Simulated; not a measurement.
# YbB6, PBE +U: a self-consistent calculation at fixed positions

Program: an electronic-structure code (development build), plane waves with its own PAW datasets. The cell matches entry 2311005 of the Crystallography Open Database, at 1.012 times its volume per atom.

## Input

Lengths are in Å, energies in eV and positions fractional. Keys for the starting density, mixing and convergence are left out.

```yaml
crystal:
  lattice:
    - [4.16073427, 0.0, 0.0]
    - [0.0, 4.16073427, 0.0]
    - [0.0, 0.0, 4.16073427]
  atoms:
    - { symbol: Yb, position: [0.0, 0.0, 0.0] }
    - { symbol: B, position: [0.207, 0.5, 0.5] }
    - { symbol: B, position: [0.5, 0.207, 0.5] }
    - { symbol: B, position: [0.793, 0.5, 0.5] }
    - { symbol: B, position: [0.5, 0.793, 0.5] }
    - { symbol: B, position: [0.5, 0.5, 0.207] }
    - { symbol: B, position: [0.5, 0.5, 0.793] }
kpoints:
  mp_grid: { grid: [4, 4, 4], shift: [0.0, 0.0, 0.0] }
magnetization:
  spin_polarized: true
scf:
  occupations: { method: fermi_dirac }
hamiltonian:
  pseudopotentials: { kind: paw }
  xc: pbe
  hubbard:
    projectors: all-electron-ortho-atomic
    sites: [{ species: Yb, l: f, u_eff: 5.24 }]
basis:
  ecutwfc: 420
```

## Result

- Free energy: -14732.8468 eV per cell, -2104.6924 eV per atom (its zero depends on the PAW datasets)
- Energy extrapolated to zero smearing: -14732.8373 eV per cell
- Valence electrons: 42
- k-points at the start of the run: 10
- Spin: collinear, with every site's spin moment under 0.01 μB

Electrons near each atom are the smooth valence density's integral over a sphere (radii in Å: Yb 1.40, B 1.15). The spheres may overlap, only waves up to 11 Å⁻¹ are summed, and the values aren't ionic charges.

| Atom | Electrons |
|---|---|
| Yb 1 | 22.01 |
| B 2 | 3.62 |
| B 3 | 3.62 |
| B 4 | 3.62 |
| B 5 | 3.62 |
| B 6 | 3.62 |
| B 7 | 3.62 |

Eigenvalues of the Hubbard occupation matrices (spin up; spin down):

- Yb 1 4f: 0.99 0.99 0.99 0.99 0.99 0.99 0.99; 0.99 0.99 0.99 0.99 0.99 0.99 0.99

Long-wave Fourier components of the smooth valence density, as its integral over the cell times exp(-iG·r), in electrons:

| h k l | d, Å | Re | Im |
|---|---|---|---|
| 0 0 1 | 4.161 | 12.1 | 0.00 |
| 0 1 0 | 4.161 | 12.1 | 0.00 |
| 1 0 0 | 4.161 | 12.1 | 0.00 |
| 0 1 1 | 2.942 | 17.6 | 0.00 |
| 0 1 -1 | 2.942 | 17.6 | 0.00 |
| 1 0 1 | 2.942 | 17.6 | 0.00 |
| 1 0 -1 | 2.942 | 17.6 | 0.00 |
| 1 1 0 | 2.942 | 17.6 | 0.00 |
| 1 -1 0 | 2.942 | 17.6 | 0.00 |
| 1 1 1 | 2.402 | 15.8 | 0.00 |
| 1 1 -1 | 2.402 | 15.8 | 0.00 |
| 1 -1 1 | 2.402 | 15.8 | 0.00 |
| 1 -1 -1 | 2.402 | 15.8 | 0.00 |
| 0 0 2 | 2.080 | 13.9 | 0.00 |

This state isn't known to be the ground state.
